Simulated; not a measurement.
# TlSi2Pd2, r2SCAN: a self-consistent calculation at fixed positions

Program: an electronic-structure code (development build), plane waves with its own PAW datasets. The cell is a known structure type with other elements put in, at an estimated volume. It was generated, and needn't be a real material.

## Input

Lengths are in Å, energies in eV and positions fractional. Keys for the starting density, mixing and convergence are left out.

```yaml
crystal:
  lattice:
    - [0.0, 4.214549, 0.0]
    - [4.214549, 0.0, 0.0]
    - [2.107274, 2.107274, -5.033195]
  atoms:
    - { symbol: Tl, position: [0.0, 0.0, 0.0] }
    - { symbol: Si, position: [0.385, 0.385, 0.23] }
    - { symbol: Si, position: [0.615, 0.615, 0.77] }
    - { symbol: Pd, position: [0.75, 0.25, 0.5] }
    - { symbol: Pd, position: [0.25, 0.75, 0.5] }
kpoints:
  mp_grid: { grid: [5, 5, 4], shift: [0.0, 0.0, 0.0] }
magnetization:
  spin_polarized: false
scf:
  occupations: { method: fermi_dirac }
  lower_state_search: "off"
hamiltonian:
  pseudopotentials: { kind: paw }
  xc: r2scan
basis:
  ecutwfc: 500
```

## Result

- Free energy: -26709.3643 eV per cell, -5341.8729 eV per atom (its zero depends on the PAW datasets)
- Energy extrapolated to zero smearing: -26709.3313 eV per cell
- Valence electrons: 57
- k-points at the start of the run: 33
- Spin: not polarised

Electrons near each atom are the smooth valence density's integral over a sphere (radii in Å: Tl 1.40, Si 1.40, Pd 1.40). The spheres may overlap, only waves up to 11 Å⁻¹ are summed, and the values aren't ionic charges.

| Atom | Electrons |
|---|---|
| Tl 1 | 11.29 |
| Si 2 | 3.48 |
| Si 3 | 3.48 |
| Pd 4 | 17.42 |
| Pd 5 | 17.42 |

Long-wave Fourier components of the smooth valence density, as its integral over the cell times exp(-iG·r), in electrons:

| h k l | d, Å | Re | Im |
|---|---|---|---|
| 0 0 1 | 5.033 | -19.8 | 0.00 |
| 0 1 0 | 3.888 | 5.95 | 0.00 |
| 1 0 0 | 3.888 | 5.95 | 0.00 |
| 0 1 1 | 3.888 | 5.94 | 0.00 |
| 1 0 1 | 3.888 | 5.94 | 0.00 |
| 1 1 1 | 2.980 | -14.3 | 0.00 |
| 1 -1 0 | 2.980 | -14.2 | 0.00 |
| 0 1 2 | 2.625 | 6.59 | 0.00 |
| 0 1 -1 | 2.625 | 6.60 | 0.00 |
| 1 0 2 | 2.625 | 6.59 | 0.00 |
| 1 0 -1 | 2.625 | 6.60 | 0.00 |
| 1 1 0 | 2.564 | 26.1 | 0.00 |
| 1 1 2 | 2.564 | 26.1 | 0.00 |
| 1 -1 1 | 2.564 | 26.1 | 0.00 |

This state isn't known to be the ground state.
